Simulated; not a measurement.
# InMoP2O8, r2SCAN: a self-consistent calculation at fixed positions

Program: an electronic-structure code (development build), plane waves with its own PAW datasets. The cell is disordered. It was generated, and needn't be a real material.

## Input

Lengths are in Å, energies in eV and positions fractional. Keys for the starting density, mixing and convergence are left out.

```yaml
crystal:
  lattice:
    - [5.399394, 0.343743, 0.491562]
    - [-0.91631, 5.670571, -0.267611]
    - [0.310793, 0.832707, 5.09813]
  atoms:
    - { symbol: In, position: [0.575049, 0.477179, 0.11805] }
    - { symbol: Mo, position: [0.994913, 0.140967, 0.977013] }
    - { symbol: P, position: [0.125188, 0.64623, 0.998862] }
    - { symbol: P, position: [0.628579, 0.267735, 0.639055] }
    - { symbol: O, position: [0.172663, 0.935396, 0.373448] }
    - { symbol: O, position: [0.543902, 0.936303, 0.33127] }
    - { symbol: O, position: [0.509304, 0.640932, 0.597879] }
    - { symbol: O, position: [0.250309, 0.349446, 0.527562] }
    - { symbol: O, position: [0.340129, 0.939707, 0.688107] }
    - { symbol: O, position: [0.00641, 0.581798, 0.583628] }
    - { symbol: O, position: [0.846384, 0.7671, 0.325469] }
    - { symbol: O, position: [0.785509, 0.7996, 0.753025] }
kpoints:
  mp_grid: { grid: [4, 3, 4], shift: [0.5, 0.5, 0.0] }
magnetization:
  spin_polarized: false
scf:
  occupations: { method: cold, width: 0.0732 }
  lower_state_search: "off"
hamiltonian:
  pseudopotentials: { kind: paw }
  xc: r2scan
basis:
  ecutwfc: 500
```

## Result

- Free energy: -16609.6436 eV per cell, -1384.1370 eV per atom (its zero depends on the PAW datasets)
- Energy extrapolated to zero smearing: -16609.6404 eV per cell
- Valence electrons: 85
- k-points at the start of the run: 24
- Spin: not polarised

Electrons near each atom are the smooth valence density's integral over a sphere (radii in Å: In 1.40, Mo 1.40, P 1.39, O 0.95). The spheres may overlap, only waves up to 11 Å⁻¹ are summed, and the values aren't ionic charges.

| Atom | Electrons |
|---|---|
| In 1 | 11.18 |
| Mo 2 | 11.89 |
| P 3 | 3.92 |
| P 4 | 3.91 |
| O 5 | 5.24 |
| O 6 | 5.27 |
| O 7 | 5.30 |
| O 8 | 5.35 |
| O 9 | 5.32 |
| O 10 | 5.26 |
| O 11 | 5.33 |
| O 12 | 5.32 |

Long-wave Fourier components of the smooth valence density, as its integral over the cell times exp(-iG·r), in electrons:

| h k l | d, Å | Re | Im |
|---|---|---|---|
| 0 1 0 | 5.679 | 0.04 | 8.39 |
| 1 0 0 | 5.325 | 0.51 | 1.71 |
| 0 0 1 | 5.071 | -5.50 | 0.98 |
| 1 -1 0 | 4.138 | 14.0 | -2.41 |
| 0 1 1 | 4.034 | 0.09 | -10.7 |
| 1 0 1 | 4.033 | 9.40 | 11.4 |
| 1 1 0 | 3.673 | 1.42 | -7.21 |
| 0 1 -1 | 3.573 | -0.35 | -10.8 |
| 1 0 -1 | 3.394 | 2.71 | 3.85 |
| 1 1 1 | 3.299 | 17.1 | -10.4 |
| 1 -1 1 | 3.278 | 2.03 | 0.16 |
| 1 -1 -1 | 3.138 | 11.6 | 7.30 |
| 0 2 0 | 2.840 | 5.12 | 2.64 |
| 1 1 -1 | 2.731 | 13.5 | -1.18 |

This state isn't known to be the ground state.
